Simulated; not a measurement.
# MgCl2O2H4, r2SCAN: a self-consistent calculation at fixed positions

Program: an electronic-structure code (development build), plane waves with its own PAW datasets. The cell is a crystal's, with a point defect. It was generated, and needn't be a real material.

## Input

Lengths are in Å, energies in eV and positions fractional. Keys for the starting density, mixing and convergence are left out.

```yaml
crystal:
  lattice:
    - [3.846718, 4.587508, -0.120197]
    - [3.687782, -4.449811, 0.001826]
    - [0.609982, 0.061472, -3.731444]
  atoms:
    - { symbol: Mg, position: [0.01265, 0.004114, 0.00902] }
    - { symbol: Cl, position: [0.253117, 0.225172, 0.409843] }
    - { symbol: Cl, position: [0.783382, 0.770583, 0.536804] }
    - { symbol: O, position: [0.230584, 0.787349, 0.012975] }
    - { symbol: H, position: [0.751303, 0.227978, 0.001431] }
    - { symbol: H, position: [0.398852, 0.803745, 0.984764] }
    - { symbol: O, position: [0.21598, 0.572881, 0.049161] }
    - { symbol: H, position: [0.599136, 0.179508, 0.025119] }
    - { symbol: H, position: [0.79634, 0.397183, 0.981066] }
kpoints:
  mp_grid: { grid: [3, 3, 5], shift: [0.5, 0.5, 0.5] }
magnetization:
  spin_polarized: false
scf:
  occupations: { method: fermi_dirac }
  lower_state_search: "off"
hamiltonian:
  pseudopotentials: { kind: paw }
  xc: r2scan
total_charge: 2
basis:
  ecutwfc: 500
```

## Result

- Free energy: -5292.7012 eV per cell, -588.0779 eV per atom (its zero depends on the PAW datasets)
- Energy extrapolated to zero smearing: -5292.6613 eV per cell
- Valence electrons: 38
- k-points at the start of the run: 23
- Spin: not polarised

Electrons near each atom are the smooth valence density's integral over a sphere (radii in Å: Mg 1.40, Cl 1.28, O 0.95, H 0.66). The spheres may overlap, only waves up to 11 Å⁻¹ are summed, and the values aren't ionic charges.

| Atom | Electrons |
|---|---|
| Mg 1 | 8.96 |
| Cl 2 | 5.99 |
| Cl 3 | 6.05 |
| O 4 | 6.17 |
| H 5 | 0.76 |
| H 6 | 0.97 |
| O 7 | 5.85 |
| H 8 | 0.49 |
| H 9 | 0.43 |

Long-wave Fourier components of the smooth valence density, as its integral over the cell times exp(-iG·r), in electrons:

| h k l | d, Å | Re | Im |
|---|---|---|---|
| 1 0 0 | 5.819 | 10.5 | -9.84 |
| 0 1 0 | 5.646 | 6.68 | 6.22 |
| 1 -1 0 | 4.515 | 8.12 | 0.14 |
| 0 0 1 | 3.720 | 11.0 | -3.60 |
| 1 1 0 | 3.707 | 6.04 | 3.75 |
| 1 0 1 | 3.382 | 2.57 | -9.21 |
| 0 1 1 | 3.289 | 1.40 | 4.91 |
| 0 1 -1 | 2.951 | 5.26 | 3.94 |
| 1 0 -1 | 2.934 | 11.1 | -7.46 |
| 2 0 0 | 2.909 | -7.81 | -2.17 |
| 1 -1 1 | 2.909 | -6.47 | 1.48 |
| 1 1 1 | 2.893 | 19.4 | 1.63 |
| 1 -1 -1 | 2.835 | -7.19 | 2.05 |
| 0 2 0 | 2.823 | -1.30 | -1.46 |

This state isn't known to be the ground state.
